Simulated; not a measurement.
# Sr6Cr4O16, a composed functional: a self-consistent calculation at fixed positions

Program: an electronic-structure code (development build), plane waves with its own PAW datasets. The cell is disordered. It was generated, and needn't be a real material.

## Input

Lengths are in Å, energies in eV and positions fractional. Keys for the starting density, mixing and convergence are left out.

```yaml
crystal:
  lattice:
    - [6.203085, -0.681062, 0.176846]
    - [-0.394321, 8.179139, 0.85132]
    - [1.103616, -0.321745, 7.17414]
  atoms:
    - { symbol: Sr, position: [0.488584, 0.691005, 0.577059], spin: 0.0 }
    - { symbol: Sr, position: [0.21035, 0.323351, 0.759616], spin: 0.0 }
    - { symbol: Sr, position: [0.274455, 0.963408, 0.955439], spin: 0.0 }
    - { symbol: Sr, position: [0.704625, 0.469142, 0.871827], spin: 0.0 }
    - { symbol: Sr, position: [0.001267, 0.812374, 0.633514], spin: 0.0 }
    - { symbol: Sr, position: [0.818795, 0.991072, 0.285361], spin: 0.0 }
    - { symbol: Cr, position: [0.768608, 0.117667, 0.907204], spin: 3.0 }
    - { symbol: Cr, position: [0.622461, 0.235925, 0.531514], spin: 3.0 }
    - { symbol: Cr, position: [0.516701, 0.21934, 0.196748], spin: 3.0 }
    - { symbol: Cr, position: [0.104587, 0.483677, 0.415553], spin: 3.0 }
    - { symbol: O, position: [0.576532, 0.736701, 0.961698], spin: 0.0 }
    - { symbol: O, position: [0.102717, 0.591881, 0.871676], spin: 0.0 }
    - { symbol: O, position: [0.753223, 0.497598, 0.464568], spin: 0.0 }
    - { symbol: O, position: [0.084032, 0.448447, 0.064041], spin: 0.0 }
    - { symbol: O, position: [0.228903, 0.745837, 0.224857], spin: 0.0 }
    - { symbol: O, position: [0.846222, 0.077429, 0.61057], spin: 0.0 }
    - { symbol: O, position: [0.297039, 0.660057, 0.00385], spin: 0.0 }
    - { symbol: O, position: [0.920153, 0.302019, 0.230609], spin: 0.0 }
    - { symbol: O, position: [0.432248, 0.462499, 0.261352], spin: 0.0 }
    - { symbol: O, position: [0.62675, 0.639267, 0.239064], spin: 0.0 }
    - { symbol: O, position: [0.10075, 0.172958, 0.487214], spin: 0.0 }
    - { symbol: O, position: [0.376399, 0.986084, 0.503644], spin: 0.0 }
    - { symbol: O, position: [0.174176, 0.258107, 0.258195], spin: 0.0 }
    - { symbol: O, position: [0.276484, 0.994914, 0.298455], spin: 0.0 }
    - { symbol: O, position: [0.572382, 0.985415, 0.663445], spin: 0.0 }
    - { symbol: O, position: [0.757206, 0.453695, 0.234372], spin: 0.0 }
kpoints:
  mp_grid: { grid: [3, 3, 3], shift: [0.0, 0.5, 0.0] }
magnetization:
  spin_polarized: true
scf:
  occupations: { method: fermi_dirac }
hamiltonian:
  pseudopotentials: { kind: paw }
  xc: { exchange: { rpbe: 0.5, slater: 0.5 }, correlation: pbe }
basis:
  ecutwfc: 420
```

## Result

- Free energy: -43109.1677 eV per cell, -1658.0449 eV per atom (its zero depends on the PAW datasets)
- Energy extrapolated to zero smearing: -43108.9664 eV per cell
- Valence electrons: 212
- k-points at the start of the run: 14
- Spin: collinear

Electrons near each atom are the smooth valence density's integral over a sphere (radii in Å: Sr 1.40, Cr 1.40, O 0.95). The spheres may overlap, only waves up to 11 Å⁻¹ are summed, and the values aren't ionic charges. The spin moments are the program's own, from other spheres that don't overlap.

| Atom | Electrons | Spin moment, μB |
|---|---|---|
| Sr 1 | 8.16 | 0.01 |
| Sr 2 | 8.21 | -0.02 |
| Sr 3 | 8.14 | 0.00 |
| Sr 4 | 8.15 | -0.02 |
| Sr 5 | 8.09 | 0.00 |
| Sr 6 | 8.13 | -0.02 |
| Cr 7 | 13.11 | -3.14 |
| Cr 8 | 13.16 | -2.96 |
| Cr 9 | 13.25 | 2.51 |
| Cr 10 | 12.98 | 3.00 |
| O 11 | 5.40 | 0.02 |
| O 12 | 5.52 | 0.03 |
| O 13 | 5.51 | -0.16 |
| O 14 | 5.41 | -0.03 |
| O 15 | 5.35 | -0.14 |
| O 16 | 5.57 | -0.02 |
| O 17 | 5.36 | 0.03 |
| O 18 | 5.50 | -0.01 |
| O 19 | 5.41 | -0.08 |
| O 20 | 5.38 | -0.07 |
| O 21 | 5.46 | -0.05 |
| O 22 | 5.45 | 0.00 |
| O 23 | 5.45 | -0.16 |
| O 24 | 5.46 | -0.18 |
| O 25 | 5.56 | 0.00 |
| O 26 | 5.43 | -0.42 |

Long-wave Fourier components of the smooth valence density, as its integral over the cell times exp(-iG·r), in electrons:

| h k l | d, Å | Re | Im |
|---|---|---|---|
| 0 1 0 | 8.109 | -6.42 | -25.6 |
| 0 0 1 | 7.118 | -12.7 | -19.8 |
| 1 0 0 | 6.052 | -8.37 | 3.85 |
| 0 1 1 | 5.579 | -17.0 | 23.1 |
| 1 -1 0 | 5.287 | -26.6 | 7.76 |
| 0 1 -1 | 5.146 | 7.67 | -5.66 |
| 1 0 1 | 5.128 | -11.4 | 0.69 |
| 1 1 0 | 4.506 | 7.07 | 2.49 |
| 1 -1 1 | 4.503 | -13.9 | 3.49 |
| 1 0 -1 | 4.224 | 7.01 | -5.96 |
| 1 1 1 | 4.183 | -1.24 | 0.47 |
| 0 2 0 | 4.054 | 8.16 | -13.8 |
| 1 -1 -1 | 4.026 | 5.54 | 8.39 |
| 1 -2 0 | 3.660 | 1.83 | -8.51 |

This state isn't known to be the ground state.
